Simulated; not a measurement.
# I2O2La2Ni, PBEsol +U: a self-consistent calculation at fixed positions

Program: an electronic-structure code (development build), plane waves with its own PAW datasets. The cell is a crystal's, with a point defect. It was generated, and needn't be a real material.

## Input

Lengths are in Å, energies in eV and positions fractional. Keys for the starting density, mixing and convergence are left out.

```yaml
crystal:
  lattice:
    - [4.445513, 0.036852, 0.026709]
    - [0.036852, 4.561436, -0.046646]
    - [0.044623, -0.077933, 7.549127]
  atoms:
    - { symbol: I, position: [0.936717, 0.461299, 0.6244] }
    - { symbol: I, position: [0.429962, 0.011891, 0.348285] }
    - { symbol: O, position: [0.004431, 0.013496, 0.999103] }
    - { symbol: O, position: [0.49887, 0.50589, 0.028189] }
    - { symbol: La, position: [0.042038, 0.543622, 0.196404] }
    - { symbol: La, position: [0.506215, 0.966973, 0.835919] }
    - { symbol: Ni, position: [0.502708, 0.461322, 0.499357], spin: 2, spin_axis: [0.99995, 0.00829, 0.00601] }
kpoints:
  mp_grid: { grid: [4, 4, 3], shift: [0.0, 0.0, 0.0] }
magnetization:
  noncollinear: true
  spin_orbit: false
scf:
  occupations: { method: gaussian, width: 0.0237 }
hamiltonian:
  pseudopotentials: { kind: paw }
  xc: pbesol
  hubbard:
    projectors: all-electron-ortho-atomic
    sites: [{ species: Ni, l: d, u_eff: 4.49 }]
total_charge: 1
basis:
  ecutwfc: 420
```

## Result

- Free energy: -34130.2282 eV per cell, -4875.7469 eV per atom (its zero depends on the PAW datasets)
- Energy extrapolated to zero smearing: -34130.2282 eV per cell
- Valence electrons: 85
- k-points at the start of the run: 48
- Spin: spinor wavefunctions
- Total spin moment of the cell: about (1.0, 0.0, 0.0) μB

Electrons near each atom are the smooth valence density's integral over a sphere (radii in Å: I 1.40, O 0.95, La 1.40, Ni 1.38). The spheres may overlap, only waves up to 11 Å⁻¹ are summed, and the values aren't ionic charges. The spin moments are the program's own, under a smooth weight round each atom that overlaps its neighbours', so an atom can show some of a neighbour's spin and they needn't add up to the total.

| Atom | Electrons | Spin moment (x, y, z), μB |
|---|---|---|
| I 1 | 15.33 | 0.05, 0.00, 0.00 |
| I 2 | 15.21 | 0.04, 0.00, 0.00 |
| O 3 | 5.49 | 0.02, 0.00, 0.00 |
| O 4 | 5.50 | 0.02, 0.00, 0.00 |
| La 5 | 8.12 | 0.01, 0.00, 0.00 |
| La 6 | 8.01 | 0.00, 0.00, 0.00 |
| Ni 7 | 18.01 | 0.75, 0.01, 0.01 |

Eigenvalues of the Hubbard occupation matrices (spin and orbital together):

- Ni 7 3d: 0.24 0.94 0.95 0.95 0.96 0.96 0.97 0.98 0.98 0.98

Long-wave Fourier components of the smooth valence density, as its integral over the cell times exp(-iG·r), in electrons:

| h k l | d, Å | Re | Im |
|---|---|---|---|
| 0 0 1 | 7.548 | -17.6 | -3.60 |
| 0 1 0 | 4.560 | -14.8 | -5.03 |
| 1 0 0 | 4.445 | -15.6 | -1.86 |
| 0 1 -1 | 3.939 | 15.4 | 14.4 |
| 0 1 1 | 3.868 | 18.9 | -0.12 |
| 1 0 1 | 3.851 | 3.28 | 6.64 |
| 1 0 -1 | 3.810 | 21.5 | -8.99 |
| 0 0 2 | 3.774 | 14.2 | -0.82 |
| 1 1 0 | 3.210 | -3.56 | -6.18 |
| 1 -1 0 | 3.157 | -5.28 | -8.97 |
| 1 1 -1 | 2.960 | -0.06 | 1.96 |
| 1 1 1 | 2.947 | 7.44 | 3.96 |
| 0 1 -2 | 2.937 | -13.4 | -30.6 |
| 1 -1 1 | 2.937 | 0.91 | 8.17 |

This state isn't known to be the ground state.
